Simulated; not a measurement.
# Li4Fe2Si2O8, a composed functional: a self-consistent calculation at fixed positions

Program: an electronic-structure code (development build), plane waves with its own PAW datasets. The cell is strained, with displaced atoms. It was generated, and needn't be a real material.

## Input

Lengths are in Å, energies in eV and positions fractional. Keys for the starting density, mixing and convergence are left out.

```yaml
crystal:
  lattice:
    - [6.070806, -0.203315, 0.217749]
    - [-0.173317, 5.479301, -0.09131]
    - [0.172465, -0.084838, 4.962429]
  atoms:
    - { symbol: Li, position: [0.246266, 0.327339, 0.995388] }
    - { symbol: Li, position: [0.259161, 0.667274, 0.503751] }
    - { symbol: Li, position: [0.749828, 0.319641, 0.996793] }
    - { symbol: Li, position: [0.742009, 0.668914, 0.516601] }
    - { symbol: Fe, position: [0.494651, 0.827069, 0.997509] }
    - { symbol: Fe, position: [0.002541, 0.172075, 0.499517] }
    - { symbol: Si, position: [0.998462, 0.823838, 0.006941] }
    - { symbol: Si, position: [0.479144, 0.16474, 0.520661] }
    - { symbol: O, position: [0.216381, 0.696248, 0.906301] }
    - { symbol: O, position: [0.270457, 0.325775, 0.403453] }
    - { symbol: O, position: [0.782976, 0.688, 0.885142] }
    - { symbol: O, position: [0.71653, 0.309175, 0.394262] }
    - { symbol: O, position: [0.999815, 0.121645, 0.927973] }
    - { symbol: O, position: [0.517776, 0.868761, 0.411232] }
    - { symbol: O, position: [0.503822, 0.162754, 0.843778] }
    - { symbol: O, position: [0.012406, 0.829379, 0.337829] }
kpoints:
  mp_grid: { grid: [3, 4, 4], shift: [0.5, 0.0, 0.5] }
magnetization:
  spin_polarized: false
scf:
  occupations: { method: fermi_dirac }
  lower_state_search: "off"
hamiltonian:
  pseudopotentials: { kind: paw }
  xc: { exchange: rpw86, correlation: pbe }
basis:
  ecutwfc: 420
```

## Result

- Free energy: -15726.6253 eV per cell, -982.9141 eV per atom (its zero depends on the PAW datasets)
- Energy extrapolated to zero smearing: -15726.3563 eV per cell
- Valence electrons: 100
- k-points at the start of the run: 24
- Spin: not polarised

Electrons near each atom are the smooth valence density's integral over a sphere (radii in Å: Li 1.40, Fe 1.40, Si 1.40, O 0.95). The spheres may overlap, only waves up to 11 Å⁻¹ are summed, and the values aren't ionic charges.

| Atom | Electrons |
|---|---|
| Li 1 | 3.65 |
| Li 2 | 3.72 |
| Li 3 | 3.71 |
| Li 4 | 3.80 |
| Fe 5 | 15.91 |
| Fe 6 | 15.90 |
| Si 7 | 7.27 |
| Si 8 | 6.30 |
| O 9 | 5.91 |
| O 10 | 5.81 |
| O 11 | 5.86 |
| O 12 | 5.79 |
| O 13 | 5.79 |
| O 14 | 5.77 |
| O 15 | 5.86 |
| O 16 | 5.82 |

Long-wave Fourier components of the smooth valence density, as its integral over the cell times exp(-iG·r), in electrons:

| h k l | d, Å | Re | Im |
|---|---|---|---|
| 1 0 0 | 6.051 | 0.31 | -0.70 |
| 0 1 0 | 5.468 | 16.0 | 0.67 |
| 0 0 1 | 4.951 | 0.35 | 0.31 |
| 1 -1 0 | 4.191 | -0.35 | 15.1 |
| 1 0 1 | 3.968 | -16.2 | -2.32 |
| 1 1 0 | 3.935 | 0.41 | -14.6 |
| 0 1 -1 | 3.727 | 1.60 | 21.1 |
| 1 0 -1 | 3.709 | -14.9 | 1.42 |
| 0 1 1 | 3.616 | 0.72 | 21.0 |
| 1 -1 1 | 3.317 | -8.39 | -2.07 |
| 1 1 1 | 3.116 | -6.45 | -2.72 |
| 1 -1 -1 | 3.093 | -10.1 | -0.24 |
| 1 1 -1 | 3.047 | -6.75 | 2.48 |
| 2 0 0 | 3.025 | 18.2 | -2.13 |

This state isn't known to be the ground state.
